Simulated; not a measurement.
# Dy6Ag6, PBE: a self-consistent calculation at fixed positions

Program: an electronic-structure code (development build), plane waves with its own PAW datasets. The cell is a slab in vacuum. It was generated, and needn't be a real material.

## Input

Lengths are in Å, energies in eV and positions fractional. Keys for the starting density, mixing and convergence are left out.

```yaml
crystal:
  lattice:
    - [3.687714, 0.0, 0.0]
    - [0.035284, -3.560685, 0.0]
    - [0.0, 0.0, 33.329271]
  atoms:
    - { symbol: Dy, position: [0.487122, 0.505988, 0.024462] }
    - { symbol: Dy, position: [0.507032, 0.533167, 0.137143] }
    - { symbol: Dy, position: [0.519327, 0.549111, 0.244612] }
    - { symbol: Dy, position: [0.523831, 0.48322, 0.354205] }
    - { symbol: Dy, position: [0.520682, 0.584807, 0.462345] }
    - { symbol: Dy, position: [0.54325, 0.623832, 0.561212] }
    - { symbol: Ag, position: [0.989745, 0.985105, 0.080823] }
    - { symbol: Ag, position: [0.030698, 0.996934, 0.187637] }
    - { symbol: Ag, position: [0.008987, 0.075565, 0.29727] }
    - { symbol: Ag, position: [0.975451, 0.108545, 0.408849] }
    - { symbol: Ag, position: [0.020755, 0.051678, 0.513606] }
    - { symbol: Ag, position: [0.958695, 0.043623, 0.622055] }
kpoints:
  mp_grid: { grid: [5, 5, 1], shift: [0.5, 0.5, 0.0] }
magnetization:
  spin_polarized: false
scf:
  occupations: { method: fermi_dirac }
  lower_state_search: "off"
hamiltonian:
  pseudopotentials: { kind: paw }
  xc: pbe
basis:
  ecutwfc: 420
```

## Result

- Free energy: -109156.3732 eV per cell, -9096.3644 eV per atom (its zero depends on the PAW datasets)
- Energy extrapolated to zero smearing: -109154.0017 eV per cell
- Valence electrons: 234
- k-points at the start of the run: 13
- Spin: not polarised

Electrons near each atom are the smooth valence density's integral over a sphere (radii in Å: Dy 1.40, Ag 1.40). The spheres may overlap, only waves up to 11 Å⁻¹ are summed, and the values aren't ionic charges.

| Atom | Electrons |
|---|---|
| Dy 1 | 17.84 |
| Dy 2 | 17.90 |
| Dy 3 | 17.89 |
| Dy 4 | 17.92 |
| Dy 5 | 17.94 |
| Dy 6 | 17.93 |
| Ag 7 | 18.11 |
| Ag 8 | 18.14 |
| Ag 9 | 18.13 |
| Ag 10 | 18.15 |
| Ag 11 | 18.22 |
| Ag 12 | 17.94 |

Long-wave Fourier components of the smooth valence density, as its integral over the cell times exp(-iG·r), in electrons:

| h k l | d, Å | Re | Im |
|---|---|---|---|
| 0 0 1 | 33.329 | -46.8 | -91.4 |
| 0 0 2 | 16.665 | 30.5 | -35.9 |
| 0 0 3 | 11.110 | -10.3 | -1.49 |
| 0 0 4 | 8.332 | -2.86 | -24.0 |
| 0 0 5 | 6.666 | 9.20 | -9.14 |
| 0 0 6 | 5.555 | -0.47 | -3.22 |
| 0 0 7 | 4.761 | -0.12 | -13.3 |
| 0 0 8 | 4.166 | 9.34 | -13.2 |
| 0 0 9 | 3.703 | -7.08 | -0.67 |
| 1 0 0 | 3.688 | -0.11 | 10.5 |
| 1 0 1 | 3.665 | -12.2 | -3.83 |
| 1 0 -1 | 3.665 | -9.56 | -16.2 |
| 1 0 2 | 3.600 | -9.10 | -5.21 |
| 1 0 -2 | 3.600 | -10.7 | 11.7 |

This state isn't known to be the ground state.
